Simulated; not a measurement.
# Bi2O4BrSm, PBE: a self-consistent calculation at fixed positions

Program: an electronic-structure code (development build), plane waves with its own PAW datasets. The cell is disordered. It was generated, and needn't be a real material.

## Input

Lengths are in Å, energies in eV and positions fractional. Keys for the starting density, mixing and convergence are left out.

```yaml
crystal:
  lattice:
    - [5.398095, 0.279603, 0.320088]
    - [-0.165513, 4.693509, -0.269136]
    - [-0.619972, 1.010791, 5.70495]
  atoms:
    - { symbol: Bi, position: [0.129051, 0.54381, 0.004758] }
    - { symbol: Bi, position: [0.634416, 0.714174, 0.179241] }
    - { symbol: O, position: [0.969881, 0.048833, 0.061501] }
    - { symbol: O, position: [0.115428, 0.019718, 0.767503] }
    - { symbol: O, position: [0.859541, 0.939354, 0.487286] }
    - { symbol: O, position: [0.041358, 0.588799, 0.463182] }
    - { symbol: Br, position: [0.267582, 0.000929, 0.406425] }
    - { symbol: Sm, position: [0.618908, 0.353253, 0.714252] }
kpoints:
  mp_grid: { grid: [4, 4, 3], shift: [0.5, 0.0, 0.5] }
magnetization:
  spin_polarized: false
scf:
  occupations: { method: fermi_dirac }
  lower_state_search: "off"
hamiltonian:
  pseudopotentials: { kind: paw }
  xc: pbe
basis:
  ecutwfc: 420
```

## Result

- Free energy: -38075.5057 eV per cell, -4759.4382 eV per atom (its zero depends on the PAW datasets)
- Energy extrapolated to zero smearing: -38075.0326 eV per cell
- Valence electrons: 77
- k-points at the start of the run: 24
- Spin: not polarised

Electrons near each atom are the smooth valence density's integral over a sphere (radii in Å: Bi 1.40, O 0.95, Br 1.40, Sm 1.40). The spheres may overlap, only waves up to 11 Å⁻¹ are summed, and the values aren't ionic charges.

| Atom | Electrons |
|---|---|
| Bi 1 | 12.69 |
| Bi 2 | 12.79 |
| O 3 | 5.44 |
| O 4 | 5.37 |
| O 5 | 5.37 |
| O 6 | 5.37 |
| Br 7 | 6.05 |
| Sm 8 | 13.55 |

Long-wave Fourier components of the smooth valence density, as its integral over the cell times exp(-iG·r), in electrons:

| h k l | d, Å | Re | Im |
|---|---|---|---|
| 0 0 1 | 5.779 | 4.77 | -0.08 |
| 1 0 0 | 5.410 | 8.72 | 3.93 |
| 0 1 0 | 4.669 | -4.74 | 6.81 |
| 1 0 -1 | 4.033 | 2.47 | -3.28 |
| 1 0 1 | 3.871 | 4.03 | -5.38 |
| 0 1 1 | 3.869 | 9.84 | 0.42 |
| 1 1 0 | 3.566 | 5.81 | 2.61 |
| 1 -1 0 | 3.504 | 6.55 | -3.83 |
| 0 1 -1 | 3.434 | -23.0 | 4.46 |
| 1 -1 -1 | 3.166 | -13.1 | 15.4 |
| 1 1 1 | 3.128 | -6.05 | 13.1 |
| 1 1 -1 | 2.950 | 3.25 | -16.3 |
| 0 0 2 | 2.890 | 3.23 | -6.92 |
| 1 -1 1 | 2.851 | 14.0 | 6.31 |

This state isn't known to be the ground state.
